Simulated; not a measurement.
# RbZn4As3, r2SCAN: a self-consistent calculation at fixed positions

Program: an electronic-structure code (development build), plane waves with its own PAW datasets. The cell is a known structure type with other elements put in, at an estimated volume, with no exact symmetry. It was generated, and needn't be a real material.

## Input

Lengths are in Å, energies in eV and positions fractional. Keys for the starting density, mixing and convergence are left out.

```yaml
crystal:
  lattice:
    - [4.21633649, 0.02113522, -0.00685519]
    - [0.02113522, 4.29741284, -0.04724158]
    - [-0.01701806, -0.11727173, 10.18716628]
  atoms:
    - { symbol: Rb, position: [0.991107, 0.994713, 0.498736] }
    - { symbol: Zn, position: [0.066048, 0.427053, 0.170973] }
    - { symbol: Zn, position: [0.487775, 0.988027, 0.16025] }
    - { symbol: Zn, position: [0.983393, 0.475369, 0.825589] }
    - { symbol: Zn, position: [0.515476, 0.026315, 0.825786] }
    - { symbol: As, position: [0.472637, 0.477777, 0.313523] }
    - { symbol: As, position: [0.548195, 0.496402, 0.7089] }
    - { symbol: As, position: [0.035502, 0.962188, 0.984641] }
kpoints:
  mp_grid: { grid: [4, 4, 2], shift: [0.5, 0.0, 0.0] }
magnetization:
  spin_polarized: false
scf:
  occupations: { method: fermi_dirac, width: 0.0126 }
  lower_state_search: "off"
hamiltonian:
  pseudopotentials: { kind: paw }
  xc: r2scan
basis:
  ecutwfc: 500
```

## Result

- Free energy: -31176.3736 eV per cell, -3897.0467 eV per atom (its zero depends on the PAW datasets)
- Energy extrapolated to zero smearing: -31176.3736 eV per cell
- Valence electrons: 102
- k-points at the start of the run: 16
- Spin: not polarised

Electrons near each atom are the smooth valence density's integral over a sphere (radii in Å: Rb 1.40, Zn 1.40, As 1.40). The spheres may overlap, only waves up to 11 Å⁻¹ are summed, and the values aren't ionic charges.

| Atom | Electrons |
|---|---|
| Rb 1 | 7.47 |
| Zn 2 | 11.26 |
| Zn 3 | 11.11 |
| Zn 4 | 11.40 |
| Zn 5 | 11.29 |
| As 6 | 14.15 |
| As 7 | 14.35 |
| As 8 | 14.15 |

Long-wave Fourier components of the smooth valence density, as its integral over the cell times exp(-iG·r), in electrons:

| h k l | d, Å | Re | Im |
|---|---|---|---|
| 0 0 1 | 10.185 | 19.0 | 2.59 |
| 0 0 2 | 5.093 | -23.2 | 4.29 |
| 0 1 0 | 4.296 | -5.73 | -5.70 |
| 1 0 0 | 4.216 | -6.84 | -3.53 |
| 0 1 -1 | 3.991 | 16.5 | 0.43 |
| 0 1 1 | 3.927 | 12.5 | 0.12 |
| 1 0 -1 | 3.900 | 23.0 | -5.57 |
| 1 0 1 | 3.891 | 1.59 | -3.13 |
| 0 0 3 | 3.395 | -12.1 | -3.68 |
| 0 1 -2 | 3.321 | 32.3 | 8.96 |
| 1 0 -2 | 3.253 | 32.0 | -3.11 |
| 0 1 2 | 3.248 | 32.0 | 5.79 |
| 1 0 2 | 3.243 | 28.5 | -1.57 |
| 1 1 0 | 3.024 | 0.70 | -0.82 |

This state isn't known to be the ground state.
